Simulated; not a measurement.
# LuPt3, a composed functional: a self-consistent calculation at fixed positions

Program: an electronic-structure code (development build), plane waves with its own PAW datasets. The cell is a known structure type with other elements put in, then strained and with its atoms displaced. It was generated, and needn't be a real material.

## Input

Lengths are in Å, energies in eV and positions fractional. Keys for the starting density, mixing and convergence are left out.

```yaml
crystal:
  lattice:
    - [4.055828, -0.024761, -0.055357]
    - [-0.024761, 4.201488, -0.01611]
    - [-0.055357, -0.01611, 4.071024]
  atoms:
    - { symbol: Lu, position: [0.981882, 0.97009, 0.010614] }
    - { symbol: Pt, position: [0.044894, 0.568634, 0.495112] }
    - { symbol: Pt, position: [0.483784, 0.01017, 0.561757] }
    - { symbol: Pt, position: [0.468816, 0.501445, 0.973276] }
kpoints:
  mp_grid: { grid: [3, 3, 3], shift: [0, 0, 0] }
magnetization:
  spin_polarized: false
scf:
  occupations: { method: fermi_dirac }
hamiltonian:
  pseudopotentials: { kind: paw }
  xc:
    exchange: pbe
    correlation: pbe
    exx: { coeff: 0.306, omega: 0.194 }
basis:
  ecutwfc: 420
```

## Result

The hybrid ran on the mesh above. Its free energy and density were then corrected to a 5×4×5 mesh, by adding the change that a PBE run showed between the two meshes.

- Free energy: -52312.4908 eV per cell, -13078.1227 eV per atom (its zero depends on the PAW datasets)
- Valence electrons: 79
- k-points at the start of the run: 14
- Spin: not polarised

Electrons near each atom are the smooth valence density's integral over a sphere (radii in Å: Lu 1.40, Pt 1.40). The spheres may overlap, only waves up to 11 Å⁻¹ are summed, and the values aren't ionic charges.

| Atom | Electrons |
|---|---|
| Lu 1 | 23.13 |
| Pt 2 | 17.18 |
| Pt 3 | 17.16 |
| Pt 4 | 17.12 |

Long-wave Fourier components of the smooth valence density, as its integral over the cell times exp(-iG·r), in electrons:

| h k l | d, Å | Re | Im |
|---|---|---|---|
| 0 1 0 | 4.201 | 7.24 | 8.83 |
| 0 0 1 | 4.070 | 7.10 | 5.67 |
| 1 0 0 | 4.054 | 5.99 | -5.52 |
| 1 -1 0 | 2.935 | 6.31 | -2.49 |
| 0 1 -1 | 2.935 | 5.35 | -2.05 |
| 1 0 -1 | 2.912 | 5.30 | 11.0 |
| 0 1 1 | 2.911 | 6.52 | 0.92 |
| 1 1 0 | 2.900 | 7.93 | 13.5 |
| 1 0 1 | 2.834 | 6.85 | -3.25 |
| 1 -1 -1 | 2.397 | 38.7 | 5.67 |
| 1 1 -1 | 2.390 | 35.9 | 3.26 |
| 1 -1 1 | 2.365 | 38.3 | 0.65 |
| 1 1 1 | 2.334 | 35.6 | -1.77 |
| 0 2 0 | 2.101 | 30.6 | -1.45 |

This state isn't known to be the ground state.
